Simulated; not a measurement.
# EuSe, PBE: a self-consistent calculation at fixed positions

Program: an electronic-structure code (development build), plane waves with its own PAW datasets. The cell is a known structure type with other elements put in, then strained and with its atoms displaced. It was generated, and needn't be a real material.

## Input

Lengths are in Å, energies in eV and positions fractional. Keys for the starting density, mixing and convergence are left out.

```yaml
crystal:
  lattice:
    - [-0.010764, 3.101403, 3.051355]
    - [3.110774, -0.017898, 3.05849]
    - [3.115727, 3.113491, -0.022852]
  atoms:
    - { symbol: Eu, position: [0.9811, 0.006987, 0.996342] }
    - { symbol: Se, position: [0.504054, 0.512808, 0.486732] }
kpoints:
  mp_grid: { grid: [5, 5, 5], shift: [0.5, 0.0, 0.5] }
magnetization:
  spin_polarized: false
scf:
  occupations: { method: fermi_dirac }
  lower_state_search: "off"
hamiltonian:
  pseudopotentials: { kind: paw }
  xc: pbe
basis:
  ecutwfc: 420
```

## Result

- Free energy: -14232.7711 eV per cell, -7116.3856 eV per atom (its zero depends on the PAW datasets)
- Energy extrapolated to zero smearing: -14232.3242 eV per cell
- Valence electrons: 33
- k-points at the start of the run: 63
- Spin: not polarised

Electrons near each atom are the smooth valence density's integral over a sphere (radii in Å: Eu 1.40, Se 1.40). The spheres may overlap, only waves up to 11 Å⁻¹ are summed, and the values aren't ionic charges.

| Atom | Electrons |
|---|---|
| Eu 1 | 14.71 |
| Se 2 | 15.08 |

Long-wave Fourier components of the smooth valence density, as its integral over the cell times exp(-iG·r), in electrons:

| h k l | d, Å | Re | Im |
|---|---|---|---|
| 0 0 1 | 3.595 | -1.00 | -0.76 |
| 0 1 0 | 3.587 | -1.01 | 0.49 |
| 1 0 0 | 3.576 | -1.12 | 1.63 |
| 1 1 1 | 3.560 | -1.10 | 1.36 |
| 0 1 1 | 3.119 | 21.2 | -0.18 |
| 1 0 1 | 3.116 | 21.0 | 2.06 |
| 1 1 0 | 3.066 | 20.8 | -0.44 |
| 1 -1 0 | 2.207 | 15.3 | 1.59 |
| 1 1 2 | 2.202 | 15.3 | 1.35 |
| 0 1 -1 | 2.196 | 15.2 | -1.85 |
| 1 0 -1 | 2.192 | 15.2 | -0.27 |
| 1 2 1 | 2.181 | 15.2 | -0.50 |
| 2 1 1 | 2.175 | 15.0 | 1.05 |
| 1 -1 1 | 1.882 | -1.86 | -0.01 |

This state isn't known to be the ground state.
